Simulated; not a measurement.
# Al2P2, r2SCAN: a self-consistent calculation at fixed positions

Program: an electronic-structure code (development build), plane waves with its own PAW datasets. The cell is strained, with displaced atoms. It was generated, and needn't be a real material.

## Input

Lengths are in Å, energies in eV and positions fractional. Keys for the starting density, mixing and convergence are left out.

```yaml
crystal:
  lattice:
    - [-2.659604, 0.055075, 2.676593]
    - [2.719145, 0.00769, 2.736133]
    - [-0.047384, 5.367638, 0.062765]
  atoms:
    - { symbol: Al, position: [0.982263, 0.976637, 0.004182] }
    - { symbol: Al, position: [0.535654, 0.472769, 0.47167] }
    - { symbol: P, position: [0.93939, 0.50458, 0.256162] }
    - { symbol: P, position: [0.534188, 0.994747, 0.783417] }
kpoints:
  mp_grid: { grid: [5, 5, 4], shift: [0.5, 0.0, 0.0] }
magnetization:
  spin_polarized: false
scf:
  occupations: { method: fermi_dirac, width: 0.0152 }
  lower_state_search: "off"
hamiltonian:
  pseudopotentials: { kind: paw }
  xc: r2scan
basis:
  ecutwfc: 500
```

## Result

- Free energy: -2599.5879 eV per cell, -649.8970 eV per atom (its zero depends on the PAW datasets)
- Energy extrapolated to zero smearing: -2599.5879 eV per cell
- Valence electrons: 16
- k-points at the start of the run: 51
- Spin: not polarised

Electrons near each atom are the smooth valence density's integral over a sphere (radii in Å: Al 1.40, P 1.39). The spheres may overlap, only waves up to 11 Å⁻¹ are summed, and the values aren't ionic charges.

| Atom | Electrons |
|---|---|
| Al 1 | 2.59 |
| Al 2 | 2.57 |
| P 3 | 5.06 |
| P 4 | 4.83 |

Long-wave Fourier components of the smooth valence density, as the integral over the cell of the density times exp(-iG·r), in electrons:

| h k l | d, Å | Re | Im |
|---|---|---|---|
| 0 0 1 | 5.366 | 0.67 | -0.38 |
| 0 1 0 | 3.857 | -0.02 | 0.16 |
| 1 0 0 | 3.772 | -0.09 | 2.03 |
| 0 1 1 | 3.138 | 1.64 | 4.39 |
| 1 0 1 | 3.129 | 0.97 | -3.84 |
| 0 1 -1 | 3.126 | 1.66 | -4.01 |
| 1 0 -1 | 3.045 | 0.08 | 3.61 |
| 1 1 0 | 2.705 | -2.21 | -0.22 |
| 1 -1 0 | 2.689 | -2.13 | -0.39 |
| 0 0 2 | 2.683 | -2.15 | 0.82 |
| 1 1 1 | 2.439 | -0.77 | 0.16 |
| 1 -1 1 | 2.421 | -0.84 | 0.16 |
| 1 1 -1 | 2.393 | 0.44 | 0.18 |
| 1 -1 -1 | 2.386 | 0.57 | 0.18 |

This state isn't known to be the ground state.
